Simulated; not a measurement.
# Be8Na2Ti3, PBE: a self-consistent calculation at fixed positions

Program: an electronic-structure code (development build), plane waves with its own PAW datasets. The cell is a known structure type with other elements put in, then strained and with its atoms displaced. It was generated, and needn't be a real material.

## Input

Lengths are in Å, energies in eV and positions fractional. Keys for the starting density, mixing and convergence are left out.

```yaml
crystal:
  lattice:
    - [2.992849, 5.185218, 0.006516]
    - [-2.995152, 5.186548, -0.010691]
    - [0.015984, -3.459387, 5.276397]
  atoms:
    - { symbol: Be, position: [0.102582, 0.58483, 0.789006] }
    - { symbol: Be, position: [0.095116, 0.113175, 0.793057] }
    - { symbol: Be, position: [0.579522, 0.084101, 0.772177] }
    - { symbol: Be, position: [0.899301, 0.419442, 0.225839] }
    - { symbol: Be, position: [0.420194, 0.900096, 0.229499] }
    - { symbol: Be, position: [0.900431, 0.898109, 0.213653] }
    - { symbol: Na, position: [0.149368, 0.158351, 0.472097] }
    - { symbol: Na, position: [0.85327, 0.837347, 0.529031] }
    - { symbol: Be, position: [0.405844, 0.412401, 0.217806] }
    - { symbol: Be, position: [0.591897, 0.592838, 0.786086] }
    - { symbol: Ti, position: [0.495726, 0.492526, 0.995968] }
    - { symbol: Ti, position: [0.991703, 0.507992, 0.992456] }
    - { symbol: Ti, position: [0.493133, 0.988592, 0.013472] }
kpoints:
  mp_grid: { grid: [4, 4, 4], shift: [0.5, 0.0, 0.0] }
magnetization:
  spin_polarized: false
scf:
  occupations: { method: fermi_dirac }
  lower_state_search: "off"
hamiltonian:
  pseudopotentials: { kind: paw }
  xc: pbe
basis:
  ecutwfc: 420
```

## Result

- Free energy: -11187.7699 eV per cell, -860.5977 eV per atom (its zero depends on the PAW datasets)
- Energy extrapolated to zero smearing: -11187.6480 eV per cell
- Valence electrons: 70
- k-points at the start of the run: 32
- Spin: not polarised

Electrons near each atom are the smooth valence density's integral over a sphere (radii in Å: Be 1.31, Na 1.40, Ti 1.40). The spheres may overlap, only waves up to 11 Å⁻¹ are summed, and the values aren't ionic charges.

| Atom | Electrons |
|---|---|
| Be 1 | 2.30 |
| Be 2 | 2.22 |
| Be 3 | 1.97 |
| Be 4 | 2.02 |
| Be 5 | 2.25 |
| Be 6 | 2.20 |
| Na 7 | 8.82 |
| Na 8 | 8.82 |
| Be 9 | 2.22 |
| Be 10 | 2.35 |
| Ti 11 | 11.85 |
| Ti 12 | 11.90 |
| Ti 13 | 11.82 |

Long-wave Fourier components of the smooth valence density, as its integral over the cell times exp(-iG·r), in electrons:

| h k l | d, Å | Re | Im |
|---|---|---|---|
| 0 0 1 | 5.275 | 17.0 | -0.10 |
| 1 0 0 | 4.934 | -0.81 | -0.26 |
| 1 1 -1 | 4.929 | -1.72 | -0.81 |
| 0 1 0 | 4.921 | -1.85 | 0.98 |
| 0 1 -1 | 4.349 | -15.6 | 2.10 |
| 1 1 0 | 4.336 | -15.3 | -0.50 |
| 1 0 -1 | 4.328 | -16.2 | -1.22 |
| 1 0 1 | 3.152 | -17.2 | 0.78 |
| 1 1 -2 | 3.147 | -16.3 | -1.25 |
| 0 1 1 | 3.138 | -16.5 | -0.66 |
| 1 2 -1 | 2.995 | 6.04 | -3.04 |
| 1 -1 0 | 2.994 | 5.77 | -0.82 |
| 2 1 -1 | 2.994 | 5.50 | 1.13 |
| 0 1 -2 | 2.708 | -4.18 | 2.67 |

This state isn't known to be the ground state.
